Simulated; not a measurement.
# In8Na8, PBE: a self-consistent calculation at fixed positions

Program: an electronic-structure code (development build), plane waves with its own PAW datasets. The cell is strained, with displaced atoms. It was generated, and needn't be a real material.

## Input

Lengths are in Å, energies in eV and positions fractional. Keys for the starting density, mixing and convergence are left out.

```yaml
crystal:
  lattice:
    - [-3.628154, -0.005555, 3.626845]
    - [3.627136, -7.257636, 3.636937]
    - [3.63514, 7.25453, 3.622721]
  atoms:
    - { symbol: In, position: [0.038125, 0.000599, 0.006036] }
    - { symbol: In, position: [0.966424, 0.492808, 0.486269] }
    - { symbol: In, position: [0.571053, 0.001176, 0.471757] }
    - { symbol: In, position: [0.489842, 0.484268, 0.020844] }
    - { symbol: In, position: [0.003289, 0.121564, 0.378477] }
    - { symbol: In, position: [0.03057, 0.613868, 0.854699] }
    - { symbol: In, position: [0.479039, 0.134636, 0.92238] }
    - { symbol: In, position: [0.56971, 0.600741, 0.365693] }
    - { symbol: Na, position: [0.985883, 0.288777, 0.764513] }
    - { symbol: Na, position: [0.04822, 0.743581, 0.238309] }
    - { symbol: Na, position: [0.522495, 0.226251, 0.230693] }
    - { symbol: Na, position: [0.490909, 0.735877, 0.767689] }
    - { symbol: Na, position: [0.015061, 0.359253, 0.094724] }
    - { symbol: Na, position: [0.006389, 0.854854, 0.637853] }
    - { symbol: Na, position: [0.54941, 0.368138, 0.608256] }
    - { symbol: Na, position: [0.460565, 0.900441, 0.134986] }
kpoints:
  mp_grid: { grid: [4, 2, 2], shift: [0.0, 0.5, 0.5] }
magnetization:
  spin_polarized: false
scf:
  occupations: { method: fermi_dirac }
  lower_state_search: "off"
hamiltonian:
  pseudopotentials: { kind: paw }
  xc: pbe
basis:
  ecutwfc: 420
```

## Result

- Free energy: -56673.3512 eV per cell, -3542.0844 eV per atom (its zero depends on the PAW datasets)
- Energy extrapolated to zero smearing: -56673.2592 eV per cell
- Valence electrons: 176
- k-points at the start of the run: 8
- Spin: not polarised

Electrons near each atom are the smooth valence density's integral over a sphere (radii in Å: In 1.40, Na 1.40). The spheres may overlap, only waves up to 11 Å⁻¹ are summed, and the values aren't ionic charges.

| Atom | Electrons |
|---|---|
| In 1 | 11.52 |
| In 2 | 11.54 |
| In 3 | 11.47 |
| In 4 | 11.49 |
| In 5 | 11.51 |
| In 6 | 11.48 |
| In 7 | 11.53 |
| In 8 | 11.52 |
| Na 9 | 8.35 |
| Na 10 | 8.30 |
| Na 11 | 8.44 |
| Na 12 | 8.33 |
| Na 13 | 8.40 |
| Na 14 | 8.29 |
| Na 15 | 8.35 |
| Na 16 | 8.41 |

Long-wave Fourier components of the smooth valence density, as its integral over the cell times exp(-iG·r), in electrons:

| h k l | d, Å | Re | Im |
|---|---|---|---|
| 0 1 0 | 8.385 | -2.94 | -5.01 |
| 0 0 1 | 8.380 | 5.32 | -6.64 |
| 0 1 -1 | 7.256 | 6.70 | 3.34 |
| 0 1 1 | 5.134 | -0.80 | -10.9 |
| 1 0 0 | 5.130 | 1.69 | 2.85 |
| 1 0 -1 | 4.378 | -4.69 | -24.8 |
| 1 1 0 | 4.378 | 2.14 | -2.03 |
| 0 2 -1 | 4.377 | 3.67 | 8.29 |
| 0 1 -2 | 4.375 | 4.87 | -12.4 |
| 1 -1 0 | 4.374 | -6.99 | -8.20 |
| 1 0 1 | 4.372 | -1.97 | -10.2 |
| 1 1 -1 | 4.193 | 7.05 | 6.69 |
| 0 2 0 | 4.192 | 11.7 | -6.99 |
| 0 0 2 | 4.190 | 12.7 | 9.39 |

This state isn't known to be the ground state.
